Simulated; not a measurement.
# BaMgO6N2, a composed functional: a self-consistent calculation at fixed positions

Program: an electronic-structure code (development build), plane waves with its own PAW datasets. The cell is a known structure type with other elements put in, at an estimated volume. It was generated, and needn't be a real material.

## Input

Lengths are in Å, energies in eV and positions fractional. Keys for the starting density, mixing and convergence are left out.

```yaml
crystal:
  lattice:
    - [5.033571, 0.0, 0.0]
    - [-2.516786, 4.359204, 0.0]
    - [-2.516786, 1.453068, 5.597922]
  atoms:
    - { symbol: Ba, position: [0.5, 0.5, 0.5] }
    - { symbol: Mg, position: [0.0, 0.0, 0.0] }
    - { symbol: O, position: [0.11132, 0.44932, 0.77334] }
    - { symbol: O, position: [0.55068, 0.88866, 0.77334] }
    - { symbol: O, position: [0.11134, 0.88868, 0.77334] }
    - { symbol: O, position: [0.44932, 0.11132, 0.22666] }
    - { symbol: O, position: [0.88866, 0.55068, 0.22666] }
    - { symbol: O, position: [0.88868, 0.11134, 0.22666] }
    - { symbol: "N", position: [0.26072, 0.73928, 0.78216] }
    - { symbol: "N", position: [0.73928, 0.26072, 0.21784] }
kpoints:
  mp_grid: { grid: [3, 3, 2], shift: [0, 0, 0] }
magnetization:
  spin_polarized: false
scf:
  occupations: { method: fermi_dirac }
hamiltonian:
  pseudopotentials: { kind: paw }
  xc:
    exchange: pbe
    correlation: pbe
    exx: { coeff: 0.222, omega: 0.248 }
basis:
  ecutwfc: 420
```

## Result

The hybrid ran on the mesh above. Its free energy and density were then corrected to a 4×4×3 mesh, by adding the change that a PBE run showed between the two meshes.

- Free energy: -12043.9382 eV per cell, -1204.3938 eV per atom (its zero depends on the PAW datasets)
- Valence electrons: 66
- k-points at the start of the run: 8
- Spin: not polarised

Electrons near each atom are the smooth valence density's integral over a sphere (radii in Å: Ba 1.40, Mg 1.40, O 0.95, N 1.02). The spheres may overlap, only waves up to 11 Å⁻¹ are summed, and the values aren't ionic charges.

| Atom | Electrons |
|---|---|
| Ba 1 | 7.30 |
| Mg 2 | 9.59 |
| O 3 | 6.03 |
| O 4 | 6.03 |
| O 5 | 6.03 |
| O 6 | 6.03 |
| O 7 | 6.03 |
| O 8 | 6.03 |
| N 9 | 6.60 |
| N 10 | 6.60 |

Long-wave Fourier components of the smooth valence density, as its integral over the cell times exp(-iG·r), in electrons:

| h k l | d, Å | Re | Im |
|---|---|---|---|
| 0 0 1 | 5.598 | 8.29 | 0.00 |
| 1 0 0 | 4.219 | 8.13 | 0.00 |
| 1 -1 -1 | 4.219 | 8.13 | 0.00 |
| 0 1 0 | 4.219 | 8.13 | 0.00 |
| 1 0 -1 | 3.869 | -3.12 | 0.00 |
| 1 -1 0 | 3.869 | -3.12 | 0.00 |
| 0 1 1 | 3.869 | -3.12 | 0.00 |
| 0 1 -1 | 3.024 | 25.7 | 0.00 |
| 1 0 1 | 3.024 | 25.7 | 0.00 |
| 1 -1 -2 | 3.024 | 25.7 | 0.00 |
| 0 0 2 | 2.799 | -19.5 | 0.00 |
| 0 1 2 | 2.661 | -4.55 | 0.00 |
| 1 0 -2 | 2.661 | -4.55 | 0.00 |
| 1 -1 1 | 2.661 | -4.55 | 0.00 |

This state isn't known to be the ground state.
